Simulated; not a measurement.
# Zn6Sc2, a composed functional: a self-consistent calculation at fixed positions

Program: an electronic-structure code (development build), plane waves with its own PAW datasets. The cell is a known structure type with other elements put in, at an estimated volume. It was generated, and needn't be a real material.

## Input

Lengths are in Å, energies in eV and positions fractional. Keys for the starting density, mixing and convergence are left out.

```yaml
crystal:
  lattice:
    - [5.522413, 0.0, 0.0]
    - [-2.761207, 4.782554, 0.0]
    - [0.0, 0.0, 4.129021]
  atoms:
    - { symbol: Zn, position: [0.833, 0.666, 0.25] }
    - { symbol: Zn, position: [0.167, 0.833, 0.75] }
    - { symbol: Zn, position: [0.334, 0.167, 0.25] }
    - { symbol: Zn, position: [0.167, 0.334, 0.75] }
    - { symbol: Zn, position: [0.833, 0.167, 0.25] }
    - { symbol: Zn, position: [0.666, 0.833, 0.75] }
    - { symbol: Sc, position: [0.3333, 0.6667, 0.25] }
    - { symbol: Sc, position: [0.6666, 0.3333, 0.75] }
kpoints:
  mp_grid: { grid: [2, 2, 3], shift: [0, 0, 0] }
magnetization:
  spin_polarized: false
scf:
  occupations: { method: fermi_dirac }
hamiltonian:
  pseudopotentials: { kind: paw }
  xc: { exchange: pbe, correlation: pbe, exx: { coeff: 0.105 } }
basis:
  ecutwfc: 420
```

## Result

The hybrid ran on the mesh above. Its free energy and density were then corrected to a 4×4×4 mesh, by adding the change that a PBE run showed between the two meshes.

- Free energy: -24186.7582 eV per cell, -3023.3448 eV per atom (its zero depends on the PAW datasets)
- Valence electrons: 94
- k-points at the start of the run: 6
- Spin: not polarised

Electrons near each atom are the smooth valence density's integral over a sphere (radii in Å: Zn 1.40, Sc 1.40). The spheres may overlap, only waves up to 11 Å⁻¹ are summed, and the values aren't ionic charges.

| Atom | Electrons |
|---|---|
| Zn 1 | 11.72 |
| Zn 2 | 11.72 |
| Zn 3 | 11.72 |
| Zn 4 | 11.72 |
| Zn 5 | 11.72 |
| Zn 6 | 11.72 |
| Sc 7 | 10.01 |
| Sc 8 | 10.01 |

Long-wave Fourier components of the smooth valence density, as its integral over the cell times exp(-iG·r), in electrons:

| h k l | d, Å | Re | Im |
|---|---|---|---|
| 0 1 0 | 4.783 | 1.47 | 0.00 |
| 1 -1 0 | 4.783 | 1.46 | 0.00 |
| 1 0 0 | 4.783 | 1.46 | 0.00 |
| 0 1 1 | 3.125 | -3.66 | 0.00 |
| 0 1 -1 | 3.125 | 3.66 | 0.00 |
| 1 0 1 | 3.125 | 3.66 | 0.00 |
| 1 0 -1 | 3.125 | -3.66 | 0.00 |
| 1 -1 1 | 3.125 | -3.66 | 0.00 |
| 1 -1 -1 | 3.125 | 3.66 | 0.00 |
| 1 1 0 | 2.761 | -4.44 | 0.00 |
| 1 -2 0 | 2.761 | -4.44 | 0.00 |
| 2 -1 0 | 2.761 | -4.44 | 0.01 |
| 0 2 0 | 2.391 | -26.9 | 0.00 |
| 2 -2 0 | 2.391 | -26.9 | 0.00 |

This state isn't known to be the ground state.
